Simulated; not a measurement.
# Dy2Ru2As2O2, a composed functional: a self-consistent calculation at fixed positions

Program: an electronic-structure code (development build), plane waves with its own PAW datasets. The cell is strained, with displaced atoms. It was generated, and needn't be a real material.

## Input

Lengths are in Å, energies in eV and positions fractional. Keys for the starting density, mixing and convergence are left out.

```yaml
crystal:
  lattice:
    - [4.074085, -0.013785, -0.004075]
    - [-0.013742, 4.048872, 0.028369]
    - [-0.008114, 0.05666, 8.152211]
  atoms:
    - { symbol: Dy, position: [0.251847, 0.258173, 0.115864] }
    - { symbol: Dy, position: [0.773563, 0.744147, 0.870467] }
    - { symbol: Ru, position: [0.763216, 0.245761, 0.491981] }
    - { symbol: Ru, position: [0.279531, 0.801624, 0.501366] }
    - { symbol: As, position: [0.212737, 0.244943, 0.66311] }
    - { symbol: As, position: [0.750947, 0.73464, 0.353076] }
    - { symbol: O, position: [0.771216, 0.245425, 0.007299] }
    - { symbol: O, position: [0.215736, 0.754392, 0.010116] }
kpoints:
  mp_grid: { grid: [5, 5, 3], shift: [0.0, 0.0, 0.0] }
magnetization:
  spin_polarized: false
scf:
  occupations: { method: fermi_dirac }
  lower_state_search: "off"
hamiltonian:
  pseudopotentials: { kind: paw }
  xc: { exchange: { rpbe: 0.27, pbe: 0.73 }, correlation: pbe }
basis:
  ecutwfc: 420
```

## Result

- Free energy: -43829.7794 eV per cell, -5478.7224 eV per atom (its zero depends on the PAW datasets)
- Energy extrapolated to zero smearing: -43829.0352 eV per cell
- Valence electrons: 114
- k-points at the start of the run: 38
- Spin: not polarised

Electrons near each atom are the smooth valence density's integral over a sphere (radii in Å: Dy 1.40, Ru 1.40, As 1.40, O 0.95). The spheres may overlap, only waves up to 11 Å⁻¹ are summed, and the values aren't ionic charges.

| Atom | Electrons |
|---|---|
| Dy 1 | 18.08 |
| Dy 2 | 17.98 |
| Ru 3 | 15.55 |
| Ru 4 | 15.52 |
| As 5 | 14.55 |
| As 6 | 14.71 |
| O 7 | 5.71 |
| O 8 | 5.73 |

Long-wave Fourier components of the smooth valence density, as its integral over the cell times exp(-iG·r), in electrons:

| h k l | d, Å | Re | Im |
|---|---|---|---|
| 0 0 1 | 8.152 | -7.41 | 0.68 |
| 0 0 2 | 4.076 | 26.6 | 0.80 |
| 1 0 0 | 4.074 | 5.48 | 0.39 |
| 0 1 0 | 4.048 | 2.37 | -0.67 |
| 1 0 -1 | 3.647 | 3.71 | -5.78 |
| 0 1 1 | 3.646 | -6.00 | 0.06 |
| 1 0 1 | 3.641 | 1.95 | 1.52 |
| 0 1 -1 | 3.606 | -2.14 | -2.45 |
| 0 1 2 | 2.893 | -37.8 | -1.79 |
| 1 0 -2 | 2.884 | 42.9 | -0.17 |
| 1 -1 0 | 2.881 | 16.5 | -1.41 |
| 1 0 2 | 2.879 | -44.0 | -0.26 |
| 1 1 0 | 2.862 | -17.4 | -6.09 |
| 0 1 -2 | 2.853 | 44.5 | 0.33 |

This state isn't known to be the ground state.
